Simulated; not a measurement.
# Ta2Sn4, PBE: a self-consistent calculation at fixed positions

Program: an electronic-structure code (development build), plane waves with its own PAW datasets. The cell is a known structure type with other elements put in, then strained and with its atoms displaced. It was generated, and needn't be a real material.

## Input

Lengths are in Å, energies in eV and positions fractional. Keys for the starting density, mixing and convergence are left out.

```yaml
crystal:
  lattice:
    - [0.312515, 4.07756, 4.199749]
    - [4.326821, 0.095436, 4.416827]
    - [4.201267, 4.169085, 0.22099]
  atoms:
    - { symbol: Ta, position: [0.993823, 0.009437, 0.998317] }
    - { symbol: Ta, position: [0.249457, 0.245412, 0.253357] }
    - { symbol: Sn, position: [0.599196, 0.626225, 0.627614] }
    - { symbol: Sn, position: [0.1077, 0.637293, 0.639428] }
    - { symbol: Sn, position: [0.623386, 0.629126, 0.119652] }
    - { symbol: Sn, position: [0.622736, 0.127046, 0.633752] }
kpoints:
  mp_grid: { grid: [4, 4, 4], shift: [0.5, 0.5, 0.5] }
magnetization:
  spin_polarized: false
scf:
  occupations: { method: fermi_dirac }
  lower_state_search: "off"
hamiltonian:
  pseudopotentials: { kind: paw }
  xc: pbe
basis:
  ecutwfc: 420
```

## Result

- Free energy: -43954.8970 eV per cell, -7325.8162 eV per atom (its zero depends on the PAW datasets)
- Energy extrapolated to zero smearing: -43954.7899 eV per cell
- Valence electrons: 82
- k-points at the start of the run: 32
- Spin: not polarised

Electrons near each atom are the smooth valence density's integral over a sphere (radii in Å: Ta 1.40, Sn 1.40). The spheres may overlap, only waves up to 11 Å⁻¹ are summed, and the values aren't ionic charges.

| Atom | Electrons |
|---|---|
| Ta 1 | 10.73 |
| Ta 2 | 10.74 |
| Sn 3 | 12.33 |
| Sn 4 | 12.45 |
| Sn 5 | 12.41 |
| Sn 6 | 12.36 |

Long-wave Fourier components of the smooth valence density, as its integral over the cell times exp(-iG·r), in electrons:

| h k l | d, Å | Re | Im |
|---|---|---|---|
| 1 1 1 | 5.002 | -7.89 | -4.21 |
| 0 1 0 | 4.847 | -4.82 | 6.04 |
| 0 0 1 | 4.664 | -4.50 | 7.40 |
| 1 0 0 | 4.523 | -6.33 | 5.53 |
| 1 1 0 | 4.180 | 1.08 | -0.34 |
| 0 1 1 | 4.088 | -1.34 | -0.38 |
| 1 0 1 | 4.072 | 0.42 | 0.73 |
| 1 2 1 | 3.090 | 13.4 | -1.92 |
| 1 1 2 | 2.953 | 12.6 | -3.51 |
| 0 1 -1 | 2.921 | 12.4 | 0.19 |
| 2 1 1 | 2.913 | 12.7 | -2.57 |
| 1 -1 0 | 2.821 | 11.8 | 0.36 |
| 1 0 -1 | 2.780 | 11.6 | 0.83 |
| 2 2 1 | 2.596 | 16.4 | -14.2 |

This state isn't known to be the ground state.
